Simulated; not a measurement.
# Au2Cs2Cl6, r2SCAN: a self-consistent calculation at fixed positions

Program: an electronic-structure code (development build), plane waves with its own PAW datasets. The cell is a slab in vacuum. It was generated, and needn't be a real material.

## Input

Lengths are in Å, energies in eV and positions fractional. Keys for the starting density, mixing and convergence are left out.

```yaml
crystal:
  lattice:
    - [7.353521, 0.0, 0.0]
    - [3.593348, 6.265974, 0.0]
    - [0.0, 0.0, 21.53857488]
  atoms:
    - { symbol: Au, position: [0.709193, 0.687822, 0.60535922] }
    - { symbol: Au, position: [0.404607, 0.368041, 0.46691496] }
    - { symbol: Cs, position: [0.998511, 0.047842, 0.53195436] }
    - { symbol: Cs, position: [0.701958, 0.736012, 0.41269205] }
    - { symbol: Cl, position: [0.261923, 0.614638, 0.42157727] }
    - { symbol: Cl, position: [0.550313, 0.116053, 0.53295125] }
    - { symbol: Cl, position: [0.177164, 0.204551, 0.39531272] }
    - { symbol: Cl, position: [0.760582, 0.215709, 0.39464078] }
    - { symbol: Cl, position: [0.512697, 0.553906, 0.5429201] }
    - { symbol: Cl, position: [0.964929, 0.599253, 0.55398582] }
kpoints:
  mp_grid: { grid: [3, 3, 1], shift: [0.0, 0.0, 0.0] }
magnetization:
  spin_polarized: false
scf:
  occupations: { method: fermi_dirac }
  lower_state_search: "off"
hamiltonian:
  pseudopotentials: { kind: paw }
  xc: r2scan
efield:
  axis: 3
  dipole_correction: true
  amplitude: 0.169
basis:
  ecutwfc: 500
```

## Result

- Free energy: -44204.6386 eV per cell, -4420.4639 eV per atom (its zero depends on the PAW datasets)
- Energy extrapolated to zero smearing: -44204.6020 eV per cell
- Valence electrons: 98
- k-points at the start of the run: 5
- Spin: not polarised

Electrons near each atom are the smooth valence density's integral over a sphere (radii in Å: Au 1.40, Cs 1.40, Cl 1.28). The spheres may overlap, only waves up to 11 Å⁻¹ are summed, and the values aren't ionic charges.

| Atom | Electrons |
|---|---|
| Au 1 | 18.09 |
| Au 2 | 18.69 |
| Cs 3 | 6.69 |
| Cs 4 | 6.68 |
| Cl 5 | 7.17 |
| Cl 6 | 6.48 |
| Cl 7 | 6.08 |
| Cl 8 | 6.13 |
| Cl 9 | 6.24 |
| Cl 10 | 6.62 |

Long-wave Fourier components of the smooth valence density, as the integral over the cell of the density times exp(-iG·r), in electrons:

| h k l | d, Å | Re | Im |
|---|---|---|---|
| 0 0 1 | 21.539 | -86.2 | -1.50 |
| 0 0 2 | 10.769 | 56.3 | 2.10 |
| 0 0 3 | 7.179 | -20.7 | -1.59 |
| 1 0 0 | 6.379 | -16.5 | 11.6 |
| 1 1 0 | 6.305 | -7.99 | 8.25 |
| 0 1 0 | 6.266 | -19.5 | 1.34 |
| 1 0 1 | 6.116 | 3.71 | -7.61 |
| 1 0 -1 | 6.116 | 27.7 | -7.84 |
| 1 1 1 | 6.051 | 12.5 | -18.5 |
| 1 1 -1 | 6.051 | -2.25 | -2.05 |
| 0 1 1 | 6.016 | 3.11 | -1.31 |
| 0 1 -1 | 6.016 | 31.8 | 2.70 |
| 1 0 2 | 5.488 | 6.18 | -3.07 |
| 1 0 -2 | 5.488 | -33.0 | -0.37 |

This state isn't known to be the ground state.
